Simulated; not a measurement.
# N8, B3LYP: a self-consistent calculation at fixed positions

Program: an electronic-structure code (development build), plane waves with its own PAW datasets. The cell is strained, with displaced atoms. It was generated, and needn't be a real material.

## Input

Lengths are in Å, energies in eV and positions fractional. Keys for the starting density, mixing and convergence are left out.

```yaml
crystal:
  lattice:
    - [5.65673756, 0.03002334, 0.03663684]
    - [0.03002334, 5.58415008, 0.03703836]
    - [0.03663684, 0.03703836, 5.51700125]
  atoms:
    - { symbol: "N", position: [0.05411601, 0.05449746, 0.0593499] }
    - { symbol: "N", position: [0.45718997, 0.94709663, 0.55009279] }
    - { symbol: "N", position: [0.57156099, 0.47588278, 0.95316301] }
    - { symbol: "N", position: [0.92639881, 0.53960007, 0.44020214] }
    - { symbol: "N", position: [0.93397687, 0.98130062, 0.9480252] }
    - { symbol: "N", position: [0.55316818, 0.03993472, 0.45027862] }
    - { symbol: "N", position: [0.44250179, 0.55314721, 0.03607368] }
    - { symbol: "N", position: [0.05847819, 0.45809572, 0.56242027] }
kpoints:
  mp_grid: { grid: [2, 2, 2], shift: [0, 0, 0] }
magnetization:
  spin_polarized: false
scf:
  occupations: { method: fermi_dirac }
hamiltonian:
  pseudopotentials: { kind: paw }
  xc: b3lyp
basis:
  ecutwfc: 420
```

## Result

The hybrid ran on the mesh above. Its free energy and density were then corrected to a 3×3×3 mesh, by adding the change that a BLYP run showed between the two meshes.

- Free energy: -3079.8812 eV per cell, -384.9851 eV per atom (its zero depends on the PAW datasets)
- Valence electrons: 40
- k-points at the start of the run: 8
- Spin: not polarised

Electrons near each atom are the smooth valence density's integral over a sphere (radii in Å: N 1.02). The spheres may overlap, only waves up to 11 Å⁻¹ are summed, and the values aren't ionic charges.

| Atom | Electrons |
|---|---|
| N 1 | 5.87 |
| N 2 | 6.26 |
| N 3 | 6.12 |
| N 4 | 5.51 |
| N 5 | 5.87 |
| N 6 | 6.26 |
| N 7 | 6.12 |
| N 8 | 5.51 |

Long-wave Fourier components of the smooth valence density, as its integral over the cell times exp(-iG·r), in electrons:

| h k l | d, Å | Re | Im |
|---|---|---|---|
| 1 0 0 | 5.656 | -0.31 | 1.31 |
| 0 1 0 | 5.583 | -0.07 | 0.10 |
| 0 0 1 | 5.516 | 0.27 | 0.17 |
| 1 1 0 | 3.995 | -0.07 | -1.99 |
| 1 0 1 | 3.975 | 0.51 | -0.31 |
| 1 -1 0 | 3.953 | -0.10 | 1.77 |
| 0 1 1 | 3.950 | -0.57 | -0.80 |
| 1 0 -1 | 3.924 | 0.33 | 0.31 |
| 0 1 -1 | 3.898 | -0.24 | 0.12 |
| 1 1 1 | 3.264 | 23.4 | -0.76 |
| 1 -1 -1 | 3.213 | 23.8 | 1.06 |
| 1 -1 1 | 3.213 | 22.1 | 0.88 |
| 1 1 -1 | 3.207 | 23.5 | -0.95 |
| 2 0 0 | 2.828 | 17.7 | 0.01 |

This state isn't known to be the ground state.
